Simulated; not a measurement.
# Cu2TaO3, a composed functional: a self-consistent calculation at fixed positions

Program: an electronic-structure code (development build), plane waves with its own PAW datasets. The cell is a known structure type with other elements put in, at an estimated volume. It was generated, and needn't be a real material.

## Input

Lengths are in Å, energies in eV and positions fractional. Keys for the starting density, mixing and convergence are left out.

```yaml
crystal:
  lattice:
    - [2.690128, 4.659437, 0.0]
    - [-2.690128, 4.659437, 0.0]
    - [0.0, 0.0, 3.617845]
  atoms:
    - { symbol: Cu, position: [0.3333, 0.3334, 0.5], spin: 1.0 }
    - { symbol: Cu, position: [0.6666, 0.6667, 0.5], spin: -1.0 }
    - { symbol: Ta, position: [0.0, 0.0, 0.0], spin: 0.0 }
    - { symbol: O, position: [0.5, 0.5, 0.0], spin: 0.0 }
    - { symbol: O, position: [0.5, 0.0, 0.0], spin: 0.0 }
    - { symbol: O, position: [0.0, 0.5, 0.0], spin: 0.0 }
kpoints:
  mp_grid: { grid: [4, 4, 5], shift: [0, 0, 0] }
magnetization:
  spin_polarized: true
scf:
  occupations: { method: fermi_dirac }
hamiltonian:
  pseudopotentials: { kind: paw }
  xc:
    exchange: pbe
    correlation: pbe
    exx: [{ coeff: 0.173, omega: 1.189 }, { coeff: 0.05 }]
basis:
  ecutwfc: 420
```

## Result

- Free energy: -24872.8168 eV per cell, -4145.4695 eV per atom (its zero depends on the PAW datasets)
- Energy extrapolated to zero smearing: -24872.7620 eV per cell
- Valence electrons: 69
- k-points at the start of the run: 30
- Spin: collinear
- Total spin moment of the cell: about -0.2 μB

Electrons near each atom are the smooth valence density's integral over a sphere (radii in Å: Cu 1.40, Ta 1.40, O 0.95). The spheres may overlap, only waves up to 11 Å⁻¹ are summed, and the values aren't ionic charges. The spin moments are the program's own, from other spheres that don't overlap.

| Atom | Electrons | Spin moment, μB |
|---|---|---|
| Cu 1 | 18.06 | -0.22 |
| Cu 2 | 18.06 | -0.22 |
| Ta 3 | 10.36 | 0.75 |
| O 4 | 5.39 | -0.33 |
| O 5 | 5.39 | -0.33 |
| O 6 | 5.39 | -0.33 |

Long-wave Fourier components of the smooth valence density, as its integral over the cell times exp(-iG·r), in electrons:

| h k l | d, Å | Re | Im |
|---|---|---|---|
| 1 0 0 | 4.659 | -12.9 | -0.01 |
| 0 1 0 | 4.659 | -12.9 | 0.01 |
| 1 1 0 | 4.659 | -12.9 | 0.00 |
| 0 0 1 | 3.618 | -9.00 | 0.00 |
| 1 0 1 | 2.858 | 15.8 | 0.00 |
| 1 0 -1 | 2.858 | 15.8 | 0.00 |
| 0 1 1 | 2.858 | 15.8 | 0.00 |
| 0 1 -1 | 2.858 | 15.8 | 0.00 |
| 1 1 1 | 2.858 | 15.8 | 0.00 |
| 1 1 -1 | 2.858 | 15.8 | 0.00 |
| 1 -1 0 | 2.690 | 29.2 | 0.02 |
| 2 1 0 | 2.690 | 29.2 | 0.01 |
| 1 2 0 | 2.690 | 29.2 | -0.01 |
| 2 0 0 | 2.330 | 2.59 | -0.01 |

This state isn't known to be the ground state.
